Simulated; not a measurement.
# P4Ni4Eu2, r2SCAN: a self-consistent calculation at fixed positions

Program: an electronic-structure code (development build), plane waves with its own PAW datasets. The cell is strained, with displaced atoms. It was generated, and needn't be a real material.

## Input

Lengths are in Å, energies in eV and positions fractional. Keys for the starting density, mixing and convergence are left out.

```yaml
crystal:
  lattice:
    - [-1.962211, 5.865109, 4.652671]
    - [3.922753, 0.00186, -0.003014]
    - [1.965931, 1.983512, -4.686652]
  atoms:
    - { symbol: P, position: [0.186181, 0.43619, 0.397203] }
    - { symbol: P, position: [0.675221, 0.408009, 0.903903] }
    - { symbol: P, position: [0.284211, 0.60233, 0.059533] }
    - { symbol: P, position: [0.797532, 0.623594, 0.568095] }
    - { symbol: Ni, position: [0.34689, 0.294447, 0.846988] }
    - { symbol: Ni, position: [0.86736, 0.206528, 0.377627] }
    - { symbol: Ni, position: [0.124066, 0.825342, 0.635847] }
    - { symbol: Ni, position: [0.641175, 0.67126, 0.148312] }
    - { symbol: Eu, position: [0.005191, 0.003803, 0.04296] }
    - { symbol: Eu, position: [0.503123, 0.033131, 0.474761] }
kpoints:
  mp_grid: { grid: [3, 5, 4], shift: [0.0, 0.0, 0.0] }
magnetization:
  spin_polarized: false
scf:
  occupations: { method: fermi_dirac }
  lower_state_search: standard
hamiltonian:
  pseudopotentials: { kind: paw }
  xc: r2scan
basis:
  ecutwfc: 500
```

## Result

- Free energy: -43972.2964 eV per cell, -4397.2296 eV per atom (its zero depends on the PAW datasets)
- Energy extrapolated to zero smearing: -43972.1880 eV per cell
- Valence electrons: 126
- k-points at the start of the run: 31
- Spin: not polarised

Electrons near each atom are the smooth valence density's integral over a sphere (radii in Å: P 1.39, Ni 1.38, Eu 1.40). The spheres may overlap, only waves up to 11 Å⁻¹ are summed, and the values aren't ionic charges.

| Atom | Electrons |
|---|---|
| P 1 | 5.26 |
| P 2 | 5.17 |
| P 3 | 5.32 |
| P 4 | 5.27 |
| Ni 5 | 18.07 |
| Ni 6 | 18.12 |
| Ni 7 | 18.11 |
| Ni 8 | 18.21 |
| Eu 9 | 14.92 |
| Eu 10 | 14.89 |

Long-wave Fourier components of the smooth valence density, as the integral over the cell of the density times exp(-iG·r), in electrons:

| h k l | d, Å | Re | Im |
|---|---|---|---|
| 1 0 0 | 7.215 | 3.16 | -0.55 |
| 0 0 1 | 4.903 | -3.49 | -4.40 |
| 1 0 -1 | 4.676 | -36.0 | -2.24 |
| 1 0 1 | 3.630 | 24.5 | -2.92 |
| 1 -1 -1 | 3.619 | 14.9 | -0.13 |
| 0 1 0 | 3.615 | 13.6 | -3.97 |
| 2 0 0 | 3.607 | 5.41 | -3.27 |
| 0 1 1 | 3.453 | -11.9 | 2.80 |
| 1 -1 0 | 3.449 | 16.0 | -5.58 |
| 2 0 -1 | 3.366 | -2.07 | 2.72 |
| 2 -1 -1 | 3.054 | -15.5 | 5.59 |
| 1 1 0 | 3.052 | 11.8 | -1.53 |
| 1 1 1 | 2.776 | -26.6 | -4.36 |
| 2 -1 0 | 2.773 | -22.0 | -0.27 |

This state isn't known to be the ground state. Spin polarisation was switched off, and a magnetic state may lie much lower.
